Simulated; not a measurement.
# Fe2Br2O2, a composed functional: a self-consistent calculation at fixed positions

Program: an electronic-structure code (development build), plane waves with its own PAW datasets. The cell is a known structure type with other elements put in, at an estimated volume. It was generated, and needn't be a real material.

## Input

Lengths are in Å, energies in eV and positions fractional. Keys for the starting density, mixing and convergence are left out.

```yaml
crystal:
  lattice:
    - [3.876766, 0.0, 0.0]
    - [0.0, 8.119671, 0.0]
    - [0.0, 0.0, 3.386529]
  atoms:
    - { symbol: Fe, position: [0.25, 0.11568, 0.75], spin: 4.0 }
    - { symbol: Fe, position: [0.75, 0.88432, 0.25], spin: 4.0 }
    - { symbol: Br, position: [0.25, 0.33003, 0.25], spin: 0.0 }
    - { symbol: Br, position: [0.75, 0.66997, 0.75], spin: 0.0 }
    - { symbol: O, position: [0.25, 0.95168, 0.25], spin: 0.0 }
    - { symbol: O, position: [0.75, 0.04832, 0.75], spin: 0.0 }
kpoints:
  mp_grid: { grid: [3, 1, 3], shift: [0, 0, 0] }
magnetization:
  spin_polarized: true
scf:
  occupations: { method: fermi_dirac, width: 0.0156 }
hamiltonian:
  pseudopotentials: { kind: paw }
  xc: { preset: r2scan0, exx: 0.232 }
basis:
  ecutwfc: 500
```

## Result

The hybrid ran on the mesh above. Its free energy and density were then corrected to a 5×3×5 mesh, by adding the change that an r2SCAN run showed between the two meshes.

- Free energy: -15692.1925 eV per cell, -2615.3654 eV per atom (its zero depends on the PAW datasets)
- Valence electrons: 58
- k-points at the start of the run: 4
- Spin: collinear
- Total spin moment of the cell: about 10.0 μB

Electrons near each atom are the smooth valence density's integral over a sphere (radii in Å: Fe 1.40, Br 1.40, O 0.95). The spheres may overlap, only waves up to 11 Å⁻¹ are summed, and the values aren't ionic charges. The spin moments are the program's own, from other spheres that don't overlap.

| Atom | Electrons | Spin moment, μB |
|---|---|---|
| Fe 1 | 15.35 | 4.04 |
| Fe 2 | 15.35 | 4.04 |
| Br 3 | 6.22 | 0.19 |
| Br 4 | 6.22 | 0.19 |
| O 5 | 5.75 | 0.41 |
| O 6 | 5.75 | 0.41 |

Long-wave Fourier components of the smooth valence density, as its integral over the cell times exp(-iG·r), in electrons:

| h k l | d, Å | Re | Im |
|---|---|---|---|
| 0 1 0 | 8.120 | 27.4 | 0.00 |
| 0 2 0 | 4.060 | 6.79 | 0.00 |
| 1 1 0 | 3.498 | -19.3 | 0.00 |
| 1 -1 0 | 3.498 | 19.3 | 0.00 |
| 0 1 1 | 3.126 | 12.4 | 0.00 |
| 0 1 -1 | 3.126 | -12.4 | 0.00 |
| 1 2 0 | 2.804 | -12.2 | 0.00 |
| 1 -2 0 | 2.804 | 12.2 | 0.00 |
| 0 3 0 | 2.707 | -2.23 | 0.00 |
| 0 2 1 | 2.601 | 28.5 | 0.00 |
| 0 2 -1 | 2.601 | -28.5 | 0.00 |
| 1 0 1 | 2.550 | 8.13 | 0.00 |
| 1 0 -1 | 2.550 | -8.13 | 0.00 |
| 1 1 1 | 2.433 | 8.88 | 0.00 |

This state isn't known to be the ground state. A hybrid can settle in a wrong state on a partly filled d or f shell, so these values are doubtful.
